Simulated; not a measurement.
# Br6Ti2Cs2, r2SCAN: a self-consistent calculation at fixed positions

Program: an electronic-structure code (development build), plane waves with its own PAW datasets. The cell matches entry 8103963 of the Crystallography Open Database, at 1.033 times its volume per atom.

## Input

Lengths are in Å, energies in eV and positions fractional. Keys for the starting density, mixing and convergence are left out.

```yaml
crystal:
  lattice:
    - [3.869392, 6.701984, 0.0]
    - [-3.869392, 6.701984, 0.0]
    - [0.0, 0.0, 6.425739]
  atoms:
    - { symbol: Br, position: [0.163, 0.163, 0.25] }
    - { symbol: Br, position: [0.837, 0.326, 0.75] }
    - { symbol: Br, position: [0.674, 0.163, 0.25] }
    - { symbol: Br, position: [0.837, 0.837, 0.75] }
    - { symbol: Br, position: [0.163, 0.674, 0.25] }
    - { symbol: Br, position: [0.326, 0.837, 0.75] }
    - { symbol: Ti, position: [0.0, 0.0, 0.0] }
    - { symbol: Ti, position: [0.0, 0.0, 0.5] }
    - { symbol: Cs, position: [0.3333, 0.3334, 0.75] }
    - { symbol: Cs, position: [0.6666, 0.6667, 0.25] }
kpoints:
  mp_grid: { grid: [3, 3, 3], shift: [0.0, 0.0, 0.5] }
magnetization:
  spin_polarized: false
scf:
  occupations: { method: fermi_dirac }
  lower_state_search: "off"
hamiltonian:
  pseudopotentials: { kind: paw }
  xc: r2scan
basis:
  ecutwfc: 500
```

## Result

- Free energy: -33153.2654 eV per cell, -3315.3265 eV per atom (its zero depends on the PAW datasets)
- Energy extrapolated to zero smearing: -33153.0315 eV per cell
- Valence electrons: 84
- k-points at the start of the run: 8
- Spin: not polarised

Electrons near each atom are the smooth valence density's integral over a sphere (radii in Å: Br 1.40, Ti 1.40, Cs 1.40). The spheres may overlap, only waves up to 11 Å⁻¹ are summed, and the values aren't ionic charges.

| Atom | Electrons |
|---|---|
| Br 1 | 6.14 |
| Br 2 | 6.14 |
| Br 3 | 6.14 |
| Br 4 | 6.14 |
| Br 5 | 6.14 |
| Br 6 | 6.14 |
| Ti 7 | 10.65 |
| Ti 8 | 10.65 |
| Cs 9 | 6.67 |
| Cs 10 | 6.67 |

Long-wave Fourier components of the smooth valence density, as its integral over the cell times exp(-iG·r), in electrons:

| h k l | d, Å | Re | Im |
|---|---|---|---|
| 1 1 0 | 6.702 | 21.1 | 0.00 |
| 0 1 0 | 6.702 | 21.1 | 0.00 |
| 1 0 0 | 6.702 | 21.1 | 0.00 |
| 1 1 1 | 4.638 | -1.31 | 0.00 |
| 1 1 -1 | 4.638 | 1.31 | 0.00 |
| 0 1 1 | 4.638 | 1.31 | 0.00 |
| 0 1 -1 | 4.638 | -1.31 | 0.00 |
| 1 0 1 | 4.638 | 1.31 | 0.00 |
| 1 0 -1 | 4.638 | -1.31 | 0.00 |
| 1 2 0 | 3.869 | 17.7 | 0.00 |
| 2 1 0 | 3.869 | 17.7 | 0.00 |
| 1 -1 0 | 3.869 | 17.7 | 0.01 |
| 2 2 0 | 3.351 | 1.82 | 0.00 |
| 0 2 0 | 3.351 | 1.83 | 0.00 |

This state isn't known to be the ground state.
